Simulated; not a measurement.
# Ge2Y2Au2, a composed functional: a self-consistent calculation at fixed positions

Program: an electronic-structure code (development build), plane waves with its own PAW datasets. The cell is a known structure type with other elements put in, at an estimated volume. It was generated, and needn't be a real material.

## Input

Lengths are in Å, energies in eV and positions fractional. Keys for the starting density, mixing and convergence are left out.

```yaml
crystal:
  lattice:
    - [2.22634, 3.856133, 0.0]
    - [-2.22634, 3.856133, 0.0]
    - [0.0, 0.0, 7.081831]
  atoms:
    - { symbol: Ge, position: [0.6667, 0.6666, 0.47249] }
    - { symbol: Ge, position: [0.3334, 0.3333, 0.97249] }
    - { symbol: "Y", position: [0.0, 0.0, 0.2498] }
    - { symbol: "Y", position: [0.0, 0.0, 0.7498] }
    - { symbol: Au, position: [0.6667, 0.6666, 0.07] }
    - { symbol: Au, position: [0.3334, 0.3333, 0.57] }
kpoints:
  mp_grid: { grid: [5, 5, 3], shift: [0.0, 0.0, 0.5] }
magnetization:
  spin_polarized: false
scf:
  occupations: { method: fermi_dirac }
  lower_state_search: "off"
hamiltonian:
  pseudopotentials: { kind: paw }
  xc: { exchange: { pbe: 0.13, rpbe: 0.87 }, correlation: pbe }
basis:
  ecutwfc: 420
```

## Result

- Free energy: -42637.0453 eV per cell, -7106.1742 eV per atom (its zero depends on the PAW datasets)
- Energy extrapolated to zero smearing: -42637.0282 eV per cell
- Valence electrons: 88
- k-points at the start of the run: 24
- Spin: not polarised

Electrons near each atom are the smooth valence density's integral over a sphere (radii in Å: Ge 1.40, Y 1.40, Au 1.40). The spheres may overlap, only waves up to 11 Å⁻¹ are summed, and the values aren't ionic charges.

| Atom | Electrons |
|---|---|
| Ge 1 | 13.06 |
| Ge 2 | 13.06 |
| Y 3 | 8.98 |
| Y 4 | 8.98 |
| Au 5 | 18.05 |
| Au 6 | 18.05 |

Long-wave Fourier components of the smooth valence density, as its integral over the cell times exp(-iG·r), in electrons:

| h k l | d, Å | Re | Im |
|---|---|---|---|
| 0 1 0 | 3.856 | -11.6 | -0.01 |
| 1 0 0 | 3.856 | -11.6 | 0.01 |
| 1 1 0 | 3.856 | -11.6 | 0.00 |
| 0 0 2 | 3.541 | 24.3 | -13.4 |
| 0 1 1 | 3.387 | 12.6 | 2.60 |
| 0 1 -1 | 3.387 | -12.6 | 2.59 |
| 1 0 1 | 3.387 | 12.6 | 2.59 |
| 1 0 -1 | 3.387 | -12.6 | 2.60 |
| 1 1 1 | 3.387 | -12.6 | -2.60 |
| 1 1 -1 | 3.387 | 12.6 | -2.60 |
| 0 1 2 | 2.608 | -23.5 | 4.75 |
| 0 1 -2 | 2.608 | -23.5 | -4.75 |
| 1 0 2 | 2.608 | -23.5 | 4.75 |
| 1 0 -2 | 2.608 | -23.5 | -4.75 |

This state isn't known to be the ground state.
